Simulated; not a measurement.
# H2S, r2SCAN: a self-consistent calculation at fixed positions

Program: an electronic-structure code (development build), plane waves with its own PAW datasets. The cell is a known structure type with other elements put in, at an estimated volume, with no exact symmetry. It was generated, and needn't be a real material.

## Input

Lengths are in Å, energies in eV and positions fractional. Keys for the starting density, mixing and convergence are left out.

```yaml
crystal:
  lattice:
    - [0.06758373, 2.86001839, 2.8533844]
    - [2.82286644, 0.06440765, 2.8565615]
    - [2.843697, 2.88402502, 0.0435771]
  atoms:
    - { symbol: H, position: [0.221139, 0.187725, 0.298065] }
    - { symbol: H, position: [0.704094, 0.772848, 0.798914] }
    - { symbol: S, position: [0.992511, 0.019162, 0.005811] }
kpoints:
  mp_grid: { grid: [6, 6, 6], shift: [0.5, 0.5, 0.5] }
magnetization:
  spin_polarized: false
scf:
  occupations: { method: fermi_dirac }
  lower_state_search: "off"
hamiltonian:
  pseudopotentials: { kind: paw }
  xc: r2scan
basis:
  ecutwfc: 500
```

## Result

- Free energy: -933.3559 eV per cell, -311.1186 eV per atom (its zero depends on the PAW datasets)
- Energy extrapolated to zero smearing: -933.3495 eV per cell
- Valence electrons: 8
- k-points at the start of the run: 108
- Spin: not polarised

Electrons near each atom are the smooth valence density's integral over a sphere (radii in Å: H 0.66, S 1.32). The spheres may overlap, only waves up to 11 Å⁻¹ are summed, and the values aren't ionic charges.

| Atom | Electrons |
|---|---|
| H 1 | 0.38 |
| H 2 | 0.37 |
| S 3 | 4.84 |

Long-wave Fourier components of the smooth valence density, as the integral over the cell of the density times exp(-iG·r), in electrons:

| h k l | d, Å | Re | Im |
|---|---|---|---|
| 1 1 1 | 3.329 | 2.70 | -0.35 |
| 0 0 1 | 3.261 | 2.86 | -0.09 |
| 0 1 0 | 3.229 | 3.05 | -0.30 |
| 1 0 0 | 3.224 | 2.75 | 0.10 |
| 1 0 1 | 2.839 | 1.31 | 0.09 |
| 1 1 0 | 2.833 | 1.36 | -0.57 |
| 0 1 1 | 2.798 | 1.28 | -0.17 |
| 1 1 2 | 2.025 | 1.32 | -0.27 |
| 2 1 1 | 2.019 | 1.31 | 0.16 |
| 1 2 1 | 2.007 | 1.20 | -0.04 |
| 0 1 -1 | 1.991 | 1.18 | 0.21 |
| 1 0 -1 | 1.975 | 1.13 | 0.39 |
| 1 -1 0 | 1.962 | 1.15 | 0.17 |
| 2 1 2 | 1.733 | 0.39 | 0.00 |

This state isn't known to be the ground state.
